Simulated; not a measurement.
# Se2Au2, PBE: a self-consistent calculation at fixed positions

Program: an electronic-structure code (development build), plane waves with its own PAW datasets. The cell matches entry 1510294 of the Crystallography Open Database, at 0.981 times its volume per atom.

## Input

Lengths are in Å, energies in eV and positions fractional. Keys for the starting density, mixing and convergence are left out.

```yaml
crystal:
  lattice:
    - [0.0, 3.639944, 0.0]
    - [4.151206, -1.819972, 0.0]
    - [1.718306, 0.0, -5.980638]
  atoms:
    - { symbol: Se, position: [0.162, 0.324, 0.268] }
    - { symbol: Se, position: [0.838, 0.676, 0.732] }
    - { symbol: Au, position: [0.5, 0.0, 0.5] }
    - { symbol: Au, position: [0.0, 0.0, 0.0] }
kpoints:
  mp_grid: { grid: [5, 5, 3], shift: [0.0, 0.5, 0.5] }
magnetization:
  spin_polarized: false
scf:
  occupations: { method: fermi_dirac }
  lower_state_search: "off"
hamiltonian:
  pseudopotentials: { kind: paw }
  xc: pbe
basis:
  ecutwfc: 420
```

## Result

- Free energy: -37237.0950 eV per cell, -9309.2737 eV per atom (its zero depends on the PAW datasets)
- Energy extrapolated to zero smearing: -37237.0896 eV per cell
- Valence electrons: 70
- k-points at the start of the run: 24
- Spin: not polarised

Electrons near each atom are the smooth valence density's integral over a sphere (radii in Å: Se 1.40, Au 1.40). The spheres may overlap, only waves up to 11 Å⁻¹ are summed, and the values aren't ionic charges.

| Atom | Electrons |
|---|---|
| Se 1 | 15.14 |
| Se 2 | 15.14 |
| Au 3 | 18.01 |
| Au 4 | 17.87 |

Long-wave Fourier components of the smooth valence density, as its integral over the cell times exp(-iG·r), in electrons:

| h k l | d, Å | Re | Im |
|---|---|---|---|
| 0 0 1 | 5.981 | -3.16 | 0.00 |
| 0 1 0 | 3.990 | 17.2 | 0.00 |
| 0 1 1 | 3.845 | -20.6 | 0.00 |
| 1 0 0 | 3.312 | 12.1 | 0.00 |
| 1 -1 0 | 3.312 | 12.1 | 0.00 |
| 1 0 1 | 3.049 | 3.88 | 0.00 |
| 1 -1 -1 | 3.049 | 3.88 | 0.00 |
| 0 0 2 | 2.990 | 2.22 | 0.00 |
| 0 1 -1 | 2.963 | 20.2 | 0.00 |
| 0 1 2 | 2.791 | 35.0 | 0.00 |
| 1 0 -1 | 2.766 | 37.8 | 0.00 |
| 1 -1 1 | 2.766 | 37.8 | 0.00 |
| 1 0 2 | 2.358 | -5.79 | 0.00 |
| 1 -1 -2 | 2.358 | -5.79 | 0.00 |

This state isn't known to be the ground state.
